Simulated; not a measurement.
# H2O2NiC2, r2SCAN +U: a self-consistent calculation at fixed positions

Program: an electronic-structure code (development build), plane waves with its own PAW datasets. The cell is a known structure type with other elements put in, at an estimated volume. It was generated, and needn't be a real material.

## Input

Lengths are in Å, energies in eV and positions fractional. Keys for the starting density, mixing and convergence are left out.

```yaml
crystal:
  lattice:
    - [1.29938187, 2.25059506, 0.0]
    - [-1.29938187, 2.25059506, 0.0]
    - [0.0, 0.0, 27.57841018]
  atoms:
    - { symbol: H, position: [0.66667, 0.66666, 0.38513] }
    - { symbol: O, position: [0.66667, 0.66666, 0.41812] }
    - { symbol: Ni, position: [0.0, 0.0, 0.45845] }
    - { symbol: O, position: [0.33333, 0.33334, 0.49822] }
    - { symbol: H, position: [0.33333, 0.33334, 0.53131] }
    - { symbol: C, position: [0.0, 0.0, 0.61768] }
    - { symbol: C, position: [0.33333, 0.33334, 0.61769] }
kpoints:
  mp_grid: { grid: [8, 8, 1], shift: [0.0, 0.0, 0.5] }
magnetization:
  spin_polarized: true
scf:
  occupations: { method: fermi_dirac }
hamiltonian:
  pseudopotentials: { kind: paw }
  xc: r2scan
  hubbard:
    projectors: all-electron-ortho-atomic
    sites: [{ species: Ni, l: d, u_eff: 4.55 }]
basis:
  ecutwfc: 500
```

## Result

- Free energy: -7514.2149 eV per cell, -1073.4593 eV per atom (its zero depends on the PAW datasets)
- Energy extrapolated to zero smearing: -7514.2012 eV per cell
- Valence electrons: 40
- k-points at the start of the run: 10
- Spin: collinear
- Total spin moment of the cell: about 1.9 μB

Electrons near each atom are the smooth valence density's integral over a sphere (radii in Å: H 0.66, O 0.95, Ni 1.38, C 1.06). The spheres may overlap, only waves up to 11 Å⁻¹ are summed, and the values aren't ionic charges. The spin moments are the program's own, from other spheres that don't overlap.

| Atom | Electrons | Spin moment, μB |
|---|---|---|
| H 1 | 1.22 | 0.00 |
| O 2 | 6.14 | 0.05 |
| Ni 3 | 19.48 | 1.61 |
| O 4 | 6.14 | 0.05 |
| H 5 | 1.21 | 0.00 |
| C 6 | 4.41 | 0.00 |
| C 7 | 4.41 | 0.00 |

Eigenvalues of the Hubbard occupation matrices (spin up; spin down):

- Ni 3 3d: 0.98 0.98 0.99 1.00 1.00; 0.17 0.17 0.99 0.99 0.99

Long-wave Fourier components of the smooth valence density, as its integral over the cell times exp(-iG·r), in electrons:

| h k l | d, Å | Re | Im |
|---|---|---|---|
| 0 0 1 | 27.578 | -36.1 | -2.73 |
| 0 0 2 | 13.789 | 26.1 | 6.89 |
| 0 0 3 | 9.193 | -14.1 | -12.6 |
| 0 0 4 | 6.895 | 4.29 | 18.3 |
| 0 0 5 | 5.516 | 0.84 | -21.6 |
| 0 0 6 | 4.596 | -1.66 | 20.9 |
| 0 0 7 | 3.940 | 0.39 | -16.3 |
| 0 0 8 | 3.447 | 0.46 | 9.65 |
| 0 0 9 | 3.064 | 0.48 | -3.37 |
| 0 0 10 | 2.758 | -2.97 | -0.66 |
| 0 0 11 | 2.507 | 5.76 | 1.96 |
| 0 0 12 | 2.298 | -7.51 | -1.45 |
| 0 1 0 | 2.251 | 8.32 | -1.36 |
| 1 0 0 | 2.251 | 8.32 | -1.36 |

This state isn't known to be the ground state.
